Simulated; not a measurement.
# CsO2Cr3, PBE with spin-orbit coupling: a self-consistent calculation at fixed positions

Program: an electronic-structure code (development build), plane waves with its own PAW datasets. The cell is a known structure type with other elements put in, at an estimated volume. It was generated, and needn't be a real material.

## Input

Lengths are in Å, energies in eV and positions fractional. Keys for the starting density, mixing and convergence are left out.

```yaml
crystal:
  lattice:
    - [2.64020812, 4.57297247, 0.0]
    - [-2.64020812, 4.57297247, 0.0]
    - [0.0, 0.0, 5.47352939]
  atoms:
    - { symbol: Cs, position: [0.0, 0.0, 0.5] }
    - { symbol: O, position: [0.3333, 0.3334, 0.19] }
    - { symbol: O, position: [0.6667, 0.6666, 0.81] }
    - { symbol: Cr, position: [0.5, 0.0, 0.0], spin: 3, spin_axis: [0.86324, 0.2871, 0.41521] }
    - { symbol: Cr, position: [0.5, 0.5, 0.0], spin: 3, spin_axis: [0.86324, 0.2871, 0.41521] }
    - { symbol: Cr, position: [0.0, 0.5, 0.0], spin: 3, spin_axis: [0.86324, 0.2871, 0.41521] }
kpoints:
  mp_grid: { grid: [4, 4, 4], shift: [0.0, 0.0, 0.0] }
magnetization:
  noncollinear: true
  spin_orbit: true
scf:
  occupations: { method: fermi_dirac }
hamiltonian:
  pseudopotentials: { kind: paw_fr }
  xc: pbe
basis:
  ecutwfc: 420
```

## Result

- Free energy: -16941.6392 eV per cell, -2823.6065 eV per atom (its zero depends on the PAW datasets)
- Energy extrapolated to zero smearing: -16941.5615 eV per cell
- Valence electrons: 63
- k-points at the start of the run: 36
- Spin: spinor wavefunctions
- Total spin moment of the cell: about (0.0, 0.0, -0.3) μB

Electrons near each atom are the smooth valence density's integral over a sphere (radii in Å: Cs 1.40, O 0.95, Cr 1.40). The spheres may overlap, only waves up to 11 Å⁻¹ are summed, and the values aren't ionic charges. The spin moments are the program's own, under a smooth weight round each atom that overlaps its neighbours', so an atom can show some of a neighbour's spin and they needn't add up to the total.

| Atom | Electrons | Spin moment (x, y, z), μB |
|---|---|---|
| Cs 1 | 6.69 | 0.00, 0.00, 0.00 |
| O 2 | 5.82 | 0.00, 0.00, -0.01 |
| O 3 | 5.82 | 0.00, 0.00, -0.01 |
| Cr 4 | 13.94 | 2.33, -1.33, -0.08 |
| Cr 5 | 13.95 | 0.00, 2.69, -0.08 |
| Cr 6 | 13.95 | -2.33, -1.35, -0.05 |

Long-wave Fourier components of the smooth valence density, as its integral over the cell times exp(-iG·r), in electrons:

| h k l | d, Å | Re | Im |
|---|---|---|---|
| 0 0 1 | 5.473 | 34.4 | 0.00 |
| 0 1 0 | 4.573 | -11.4 | 0.00 |
| 1 0 0 | 4.573 | -11.4 | 0.00 |
| 1 1 0 | 4.573 | -11.4 | 0.00 |
| 0 1 1 | 3.509 | -23.7 | 0.00 |
| 0 1 -1 | 3.509 | -8.12 | 0.00 |
| 1 0 1 | 3.509 | -23.7 | 0.00 |
| 1 0 -1 | 3.509 | -8.11 | 0.00 |
| 1 1 1 | 3.509 | -8.11 | 0.00 |
| 1 1 -1 | 3.509 | -23.7 | 0.00 |
| 0 0 2 | 2.737 | 22.9 | 0.00 |
| 1 -1 0 | 2.640 | 1.89 | 0.00 |
| 1 2 0 | 2.640 | 1.89 | 0.00 |
| 2 1 0 | 2.640 | 1.89 | 0.00 |

This state isn't known to be the ground state.
